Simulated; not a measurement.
# YGa2Ru2, PBEsol: a self-consistent calculation at fixed positions

Program: an electronic-structure code (development build), plane waves with its own PAW datasets. The cell is a known structure type with other elements put in, at an estimated volume. It was generated, and needn't be a real material.

## Input

Lengths are in Å, energies in eV and positions fractional. Keys for the starting density, mixing and convergence are left out.

```yaml
crystal:
  lattice:
    - [0.0, 4.158443, 0.0]
    - [4.158443, 0.0, 0.0]
    - [2.079222, 2.079222, -4.904196]
  atoms:
    - { symbol: "Y", position: [0.0, 0.0, 0.0] }
    - { symbol: Ga, position: [0.375, 0.375, 0.25] }
    - { symbol: Ga, position: [0.625, 0.625, 0.75] }
    - { symbol: Ru, position: [0.75, 0.25, 0.5] }
    - { symbol: Ru, position: [0.25, 0.75, 0.5] }
kpoints:
  mp_grid: { grid: [5, 5, 4], shift: [0.0, 0.0, 0.5] }
magnetization:
  spin_polarized: false
scf:
  occupations: { method: fermi_dirac }
  lower_state_search: "off"
hamiltonian:
  pseudopotentials: { kind: paw }
  xc: pbesol
basis:
  ecutwfc: 420
```

## Result

- Free energy: -22916.3797 eV per cell, -4583.2759 eV per atom (its zero depends on the PAW datasets)
- Energy extrapolated to zero smearing: -22916.3011 eV per cell
- Valence electrons: 69
- k-points at the start of the run: 30
- Spin: not polarised

Electrons near each atom are the smooth valence density's integral over a sphere (radii in Å: Y 1.40, Ga 1.40, Ru 1.40). The spheres may overlap, only waves up to 11 Å⁻¹ are summed, and the values aren't ionic charges.

| Atom | Electrons |
|---|---|
| Y 1 | 8.86 |
| Ga 2 | 12.77 |
| Ga 3 | 12.77 |
| Ru 4 | 15.40 |
| Ru 5 | 15.40 |

Long-wave Fourier components of the smooth valence density, as its integral over the cell times exp(-iG·r), in electrons:

| h k l | d, Å | Re | Im |
|---|---|---|---|
| 0 0 1 | 4.904 | -18.4 | 0.00 |
| 0 1 0 | 3.829 | -7.80 | 0.00 |
| 0 1 1 | 3.829 | -7.80 | 0.00 |
| 1 0 0 | 3.829 | -7.80 | 0.00 |
| 1 0 1 | 3.829 | -7.80 | 0.00 |
| 1 -1 0 | 2.941 | 4.12 | 0.00 |
| 1 1 1 | 2.941 | 4.12 | 0.00 |
| 0 1 2 | 2.570 | 16.0 | 0.00 |
| 0 1 -1 | 2.570 | 16.0 | 0.00 |
| 1 0 2 | 2.570 | 16.0 | 0.00 |
| 1 0 -1 | 2.570 | 16.0 | 0.00 |
| 1 -1 1 | 2.522 | 20.2 | 0.00 |
| 1 -1 -1 | 2.522 | 20.2 | 0.00 |
| 1 1 0 | 2.522 | 20.2 | 0.00 |

This state isn't known to be the ground state.
